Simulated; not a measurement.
# CsCdPb3, PBE: a self-consistent calculation at fixed positions

Program: an electronic-structure code (development build), plane waves with its own PAW datasets. The cell is a known structure type with other elements put in, at an estimated volume. It was generated, and needn't be a real material.

## Input

Lengths are in Å, energies in eV and positions fractional. Keys for the starting density, mixing and convergence are left out.

```yaml
crystal:
  lattice:
    - [5.282426, 0.0, 0.0]
    - [0.0, 5.282426, 0.0]
    - [0.0, 0.0, 5.282426]
  atoms:
    - { symbol: Cs, position: [0.0, 0.0, 0.0] }
    - { symbol: Cd, position: [0.5, 0.5, 0.5] }
    - { symbol: Pb, position: [0.0, 0.5, 0.5] }
    - { symbol: Pb, position: [0.5, 0.0, 0.5] }
    - { symbol: Pb, position: [0.5, 0.5, 0.0] }
kpoints:
  mp_grid: { grid: [4, 4, 4], shift: [0.5, 0.5, 0.5] }
magnetization:
  spin_polarized: false
scf:
  occupations: { method: fermi_dirac }
  lower_state_search: "off"
hamiltonian:
  pseudopotentials: { kind: paw }
  xc: pbe
basis:
  ecutwfc: 420
```

## Result

- Free energy: -49641.5166 eV per cell, -9928.3033 eV per atom (its zero depends on the PAW datasets)
- Energy extrapolated to zero smearing: -49641.4779 eV per cell
- Valence electrons: 71
- k-points at the start of the run: 4
- Spin: not polarised

Electrons near each atom are the smooth valence density's integral over a sphere (radii in Å: Cs 1.40, Cd 1.40, Pb 1.40). The spheres may overlap, only waves up to 11 Å⁻¹ are summed, and the values aren't ionic charges.

| Atom | Electrons |
|---|---|
| Cs 1 | 6.74 |
| Cd 2 | 19.28 |
| Pb 3 | 12.14 |
| Pb 4 | 12.14 |
| Pb 5 | 12.14 |

Long-wave Fourier components of the smooth valence density, as its integral over the cell times exp(-iG·r), in electrons:

| h k l | d, Å | Re | Im |
|---|---|---|---|
| 0 0 1 | 5.282 | -22.4 | 0.00 |
| 0 1 0 | 5.282 | -22.4 | 0.00 |
| 1 0 0 | 5.282 | -22.4 | 0.00 |
| 0 1 1 | 3.735 | 10.4 | 0.00 |
| 0 1 -1 | 3.735 | 10.4 | 0.00 |
| 1 0 1 | 3.735 | 10.4 | 0.00 |
| 1 0 -1 | 3.735 | 10.4 | 0.00 |
| 1 1 0 | 3.735 | 10.4 | 0.00 |
| 1 -1 0 | 3.735 | 10.4 | 0.00 |
| 1 1 1 | 3.050 | 12.2 | 0.00 |
| 1 1 -1 | 3.050 | 12.2 | 0.00 |
| 1 -1 1 | 3.050 | 12.2 | 0.00 |
| 1 -1 -1 | 3.050 | 12.2 | 0.00 |
| 0 0 2 | 2.641 | 33.7 | 0.00 |

This state isn't known to be the ground state.
